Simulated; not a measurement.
# Sr2F2Zn2P2, PBE: a self-consistent calculation at fixed positions

Program: an electronic-structure code (development build), plane waves with its own PAW datasets. The cell is strained, with displaced atoms. It was generated, and needn't be a real material.

## Input

Lengths are in Å, energies in eV and positions fractional. Keys for the starting density, mixing and convergence are left out.

```yaml
crystal:
  lattice:
    - [4.066418, 0.08775, 0.06019]
    - [0.08775, 3.990852, 0.016902]
    - [0.134538, 0.037781, 9.229368]
  atoms:
    - { symbol: Sr, position: [0.256494, 0.232547, 0.339183] }
    - { symbol: Sr, position: [0.726433, 0.760678, 0.663924] }
    - { symbol: F, position: [0.286761, 0.759036, 0.509019] }
    - { symbol: F, position: [0.744109, 0.228525, 0.50202] }
    - { symbol: Zn, position: [0.258332, 0.722877, 0.993177] }
    - { symbol: Zn, position: [0.755299, 0.26977, 0.005631] }
    - { symbol: P, position: [0.763838, 0.758596, 0.151003] }
    - { symbol: P, position: [0.26919, 0.263313, 0.849302] }
kpoints:
  mp_grid: { grid: [5, 5, 2], shift: [0.0, 0.0, 0.0] }
magnetization:
  spin_polarized: false
scf:
  occupations: { method: methfessel_paxton, width: 0.0973 }
  lower_state_search: "off"
hamiltonian:
  pseudopotentials: { kind: paw }
  xc: pbe
basis:
  ecutwfc: 420
```

## Result

- Free energy: -16863.9228 eV per cell, -2107.9904 eV per atom (its zero depends on the PAW datasets)
- Energy extrapolated to zero smearing: -16863.9228 eV per cell
- Valence electrons: 68
- k-points at the start of the run: 26
- Spin: not polarised

Electrons near each atom are the smooth valence density's integral over a sphere (radii in Å: Sr 1.40, F 0.96, Zn 1.40, P 1.39). The spheres may overlap, only waves up to 11 Å⁻¹ are summed, and the values aren't ionic charges.

| Atom | Electrons |
|---|---|
| Sr 1 | 8.02 |
| Sr 2 | 8.07 |
| F 3 | 6.73 |
| F 4 | 6.72 |
| Zn 5 | 11.49 |
| Zn 6 | 11.46 |
| P 7 | 4.63 |
| P 8 | 4.67 |

Long-wave Fourier components of the smooth valence density, as its integral over the cell times exp(-iG·r), in electrons:

| h k l | d, Å | Re | Im |
|---|---|---|---|
| 0 0 1 | 9.226 | 5.11 | 0.66 |
| 0 0 2 | 4.613 | 24.5 | -0.63 |
| 1 0 0 | 4.062 | -3.15 | 0.14 |
| 0 1 0 | 3.988 | -0.64 | 0.02 |
| 1 0 1 | 3.758 | -2.44 | -1.17 |
| 1 0 -1 | 3.679 | 6.30 | 1.07 |
| 0 1 1 | 3.671 | -10.8 | -0.54 |
| 0 1 -1 | 3.651 | 1.85 | 0.48 |
| 1 0 2 | 3.094 | 11.9 | 0.19 |
| 0 0 3 | 3.075 | 11.6 | 1.09 |
| 0 1 2 | 3.028 | 9.29 | -0.42 |
| 0 1 -2 | 3.006 | -12.7 | -0.09 |
| 1 0 -2 | 3.006 | -13.7 | -0.12 |
| 1 1 0 | 2.910 | 14.7 | -0.99 |

This state isn't known to be the ground state.
